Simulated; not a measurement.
# Ge2Cl6H2, PBEsol: a self-consistent calculation at fixed positions

Program: an electronic-structure code (development build), plane waves with its own PAW datasets. The cell is a known structure type with other elements put in, then strained and with its atoms displaced. It was generated, and needn't be a real material.

## Input

Lengths are in Å, energies in eV and positions fractional. Keys for the starting density, mixing and convergence are left out.

```yaml
crystal:
  lattice:
    - [7.002254, 0.048016, -0.004158]
    - [0.041722, 6.075562, -0.029218]
    - [-1.433284, -0.033238, 4.869918]
  atoms:
    - { symbol: Ge, position: [0.123642, 0.254247, 0.083055] }
    - { symbol: Ge, position: [0.877998, 0.750314, 0.92607] }
    - { symbol: Cl, position: [0.11921, 0.258845, 0.671319] }
    - { symbol: Cl, position: [0.86907, 0.760179, 0.315932] }
    - { symbol: Cl, position: [0.336831, 0.003333, 0.1902] }
    - { symbol: Cl, position: [0.672261, 0.497465, 0.802718] }
    - { symbol: Cl, position: [0.676499, 0.999014, 0.815913] }
    - { symbol: Cl, position: [0.318132, 0.501551, 0.189146] }
    - { symbol: H, position: [0.696398, 0.25631, 0.324591] }
    - { symbol: H, position: [0.295996, 0.762215, 0.688114] }
kpoints:
  mp_grid: { grid: [3, 3, 4], shift: [0.0, 0.0, 0.0] }
magnetization:
  spin_polarized: false
scf:
  occupations: { method: fermi_dirac }
  lower_state_search: "off"
hamiltonian:
  pseudopotentials: { kind: paw }
  xc: pbesol
basis:
  ecutwfc: 420
```

## Result

- Free energy: -14900.0216 eV per cell, -1490.0022 eV per atom (its zero depends on the PAW datasets)
- Energy extrapolated to zero smearing: -14899.9028 eV per cell
- Valence electrons: 72
- k-points at the start of the run: 19
- Spin: not polarised

Electrons near each atom are the smooth valence density's integral over a sphere (radii in Å: Ge 1.40, Cl 1.28, H 0.66). The spheres may overlap, only waves up to 11 Å⁻¹ are summed, and the values aren't ionic charges.

| Atom | Electrons |
|---|---|
| Ge 1 | 13.68 |
| Ge 2 | 13.79 |
| Cl 3 | 6.29 |
| Cl 4 | 6.37 |
| Cl 5 | 6.26 |
| Cl 6 | 6.26 |
| Cl 7 | 6.33 |
| Cl 8 | 6.34 |
| H 9 | 0.37 |
| H 10 | 0.38 |

Long-wave Fourier components of the smooth valence density, as the integral over the cell of the density times exp(-iG·r), in electrons:

| h k l | d, Å | Re | Im |
|---|---|---|---|
| 1 0 0 | 6.716 | 15.0 | 0.29 |
| 0 1 0 | 6.075 | -0.22 | -0.13 |
| 0 0 1 | 4.869 | 23.1 | -0.71 |
| 1 0 -1 | 4.610 | 24.7 | 0.37 |
| 1 1 0 | 4.529 | -22.4 | 0.83 |
| 1 -1 0 | 4.482 | 21.1 | 1.01 |
| 0 1 -1 | 3.817 | 3.35 | 1.07 |
| 0 1 1 | 3.781 | -3.20 | 0.23 |
| 1 1 -1 | 3.701 | -10.6 | -0.07 |
| 1 -1 -1 | 3.644 | 8.75 | 0.39 |
| 1 0 1 | 3.500 | -6.40 | 0.04 |
| 2 0 0 | 3.358 | -9.64 | 0.02 |
| 2 0 -1 | 3.223 | -10.9 | 0.27 |
| 0 2 0 | 3.038 | -13.1 | 1.44 |

This state isn't known to be the ground state.
